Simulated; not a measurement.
# Ru2PrGe2, r2SCAN: a self-consistent calculation at fixed positions

Program: an electronic-structure code (development build), plane waves with its own PAW datasets. The cell is strained, with displaced atoms. It was generated, and needn't be a real material.

## Input

Lengths are in Å, energies in eV and positions fractional. Keys for the starting density, mixing and convergence are left out.

```yaml
crystal:
  lattice:
    - [-0.035379, 4.216569, 0.025231]
    - [4.178149, -0.035379, -0.072508]
    - [2.156615, 2.060936, -5.018239]
  atoms:
    - { symbol: Ru, position: [0.757972, 0.267218, 0.482295] }
    - { symbol: Ru, position: [0.260668, 0.745317, 0.506218] }
    - { symbol: Pr, position: [0.024245, 0.998034, 0.996007] }
    - { symbol: Ge, position: [0.363525, 0.395604, 0.247815] }
    - { symbol: Ge, position: [0.614117, 0.605568, 0.743841] }
kpoints:
  mp_grid: { grid: [5, 5, 4], shift: [0.5, 0.5, 0.5] }
magnetization:
  spin_polarized: false
scf:
  occupations: { method: methfessel_paxton, width: 0.2121 }
  lower_state_search: standard
hamiltonian:
  pseudopotentials: { kind: paw }
  xc: r2scan
basis:
  ecutwfc: 500
```

## Result

- Free energy: -27337.7847 eV per cell, -5467.5569 eV per atom (its zero depends on the PAW datasets)
- Energy extrapolated to zero smearing: -27337.7760 eV per cell
- Valence electrons: 73
- k-points at the start of the run: 50
- Spin: not polarised

Electrons near each atom are the smooth valence density's integral over a sphere (radii in Å: Ru 1.40, Pr 1.40, Ge 1.40). The spheres may overlap, only waves up to 11 Å⁻¹ are summed, and the values aren't ionic charges.

| Atom | Electrons |
|---|---|
| Ru 1 | 15.42 |
| Ru 2 | 15.43 |
| Pr 3 | 10.39 |
| Ge 4 | 13.58 |
| Ge 5 | 13.59 |

Long-wave Fourier components of the smooth valence density, as its integral over the cell times exp(-iG·r), in electrons:

| h k l | d, Å | Re | Im |
|---|---|---|---|
| 0 0 1 | 4.992 | -17.5 | -0.73 |
| 0 1 1 | 3.900 | -5.85 | -0.01 |
| 1 0 0 | 3.900 | -8.21 | -2.26 |
| 1 0 1 | 3.868 | -5.84 | -2.50 |
| 0 1 0 | 3.806 | -11.5 | 0.22 |
| 1 -1 0 | 2.992 | 5.29 | 0.88 |
| 1 1 1 | 2.943 | 5.24 | 2.34 |
| 0 1 2 | 2.647 | 20.4 | 1.03 |
| 1 0 -1 | 2.627 | 16.1 | -0.13 |
| 1 -1 -1 | 2.604 | 18.5 | -1.89 |
| 1 0 2 | 2.598 | 14.4 | 1.08 |
| 0 1 -1 | 2.560 | 17.5 | -0.56 |
| 1 1 2 | 2.553 | 17.9 | -1.14 |
| 1 -1 1 | 2.530 | 22.0 | -0.12 |

This state isn't known to be the ground state.
